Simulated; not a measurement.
# H4Cl4O6Mo2, r2SCAN: a self-consistent calculation at fixed positions

Program: an electronic-structure code (development build), plane waves with its own PAW datasets. The cell is strained, with displaced atoms. It was generated, and needn't be a real material.

## Input

Lengths are in Å, energies in eV and positions fractional. Keys for the starting density, mixing and convergence are left out.

```yaml
crystal:
  lattice:
    - [9.03121, 0.246718, -0.015823]
    - [0.10398, 3.82037, 0.000924]
    - [-0.011851, 0.001643, 6.483203]
  atoms:
    - { symbol: H, position: [0.11565, 0.220943, 0.037994] }
    - { symbol: H, position: [0.378361, 0.776762, 0.542229] }
    - { symbol: H, position: [0.877964, 0.206401, 0.038795] }
    - { symbol: H, position: [0.616942, 0.790278, 0.546123] }
    - { symbol: Cl, position: [0.249653, 0.225004, 0.199212] }
    - { symbol: Cl, position: [0.254627, 0.754252, 0.684678] }
    - { symbol: Cl, position: [0.745262, 0.242786, 0.199752] }
    - { symbol: Cl, position: [0.749828, 0.789382, 0.692561] }
    - { symbol: O, position: [0.005275, 0.746205, 0.21377] }
    - { symbol: O, position: [0.495042, 0.256313, 0.708972] }
    - { symbol: O, position: [0.010483, 0.259813, 0.490048] }
    - { symbol: O, position: [0.497185, 0.728522, 0.987896] }
    - { symbol: O, position: [0.00016, 0.244755, 0.92389] }
    - { symbol: O, position: [0.503703, 0.72917, 0.419319] }
    - { symbol: Mo, position: [0.007347, 0.318606, 0.248116] }
    - { symbol: Mo, position: [0.507899, 0.675991, 0.74424] }
kpoints:
  mp_grid: { grid: [2, 5, 3], shift: [0.0, 0.0, 0.0] }
magnetization:
  spin_polarized: false
scf:
  occupations: { method: fermi_dirac }
  lower_state_search: "off"
hamiltonian:
  pseudopotentials: { kind: paw }
  xc: r2scan
basis:
  ecutwfc: 500
```

## Result

- Free energy: -17739.7477 eV per cell, -1108.7342 eV per atom (its zero depends on the PAW datasets)
- Energy extrapolated to zero smearing: -17739.7476 eV per cell
- Valence electrons: 96
- k-points at the start of the run: 16
- Spin: not polarised

Electrons near each atom are the smooth valence density's integral over a sphere (radii in Å: H 0.66, Cl 1.28, O 0.95, Mo 1.40). The spheres may overlap, only waves up to 11 Å⁻¹ are summed, and the values aren't ionic charges.

| Atom | Electrons |
|---|---|
| H 1 | 0.77 |
| H 2 | 0.76 |
| H 3 | 0.68 |
| H 4 | 0.77 |
| Cl 5 | 6.37 |
| Cl 6 | 6.38 |
| Cl 7 | 6.27 |
| Cl 8 | 6.36 |
| O 9 | 5.91 |
| O 10 | 5.93 |
| O 11 | 5.90 |
| O 12 | 5.88 |
| O 13 | 5.64 |
| O 14 | 5.61 |
| Mo 15 | 14.95 |
| Mo 16 | 15.02 |

Long-wave Fourier components of the smooth valence density, as its integral over the cell times exp(-iG·r), in electrons:

| h k l | d, Å | Re | Im |
|---|---|---|---|
| 1 0 0 | 9.021 | -0.40 | -0.67 |
| 0 0 1 | 6.483 | -1.14 | -0.38 |
| 1 0 -1 | 5.274 | 5.37 | 28.9 |
| 1 0 1 | 5.256 | 3.25 | -28.1 |
| 2 0 0 | 4.511 | 31.9 | -2.80 |
| 0 1 0 | 3.816 | -7.11 | -0.24 |
| 2 0 -1 | 3.709 | 1.53 | 0.56 |
| 2 0 1 | 3.696 | -0.91 | 0.83 |
| 1 1 0 | 3.585 | 0.58 | -26.9 |
| 1 -1 0 | 3.448 | 2.37 | 27.2 |
| 0 1 1 | 3.290 | -16.5 | -4.35 |
| 0 1 -1 | 3.288 | 17.2 | -4.85 |
| 0 0 2 | 3.242 | -19.6 | -7.06 |
| 1 1 -1 | 3.139 | 1.58 | -7.00 |

This state isn't known to be the ground state.
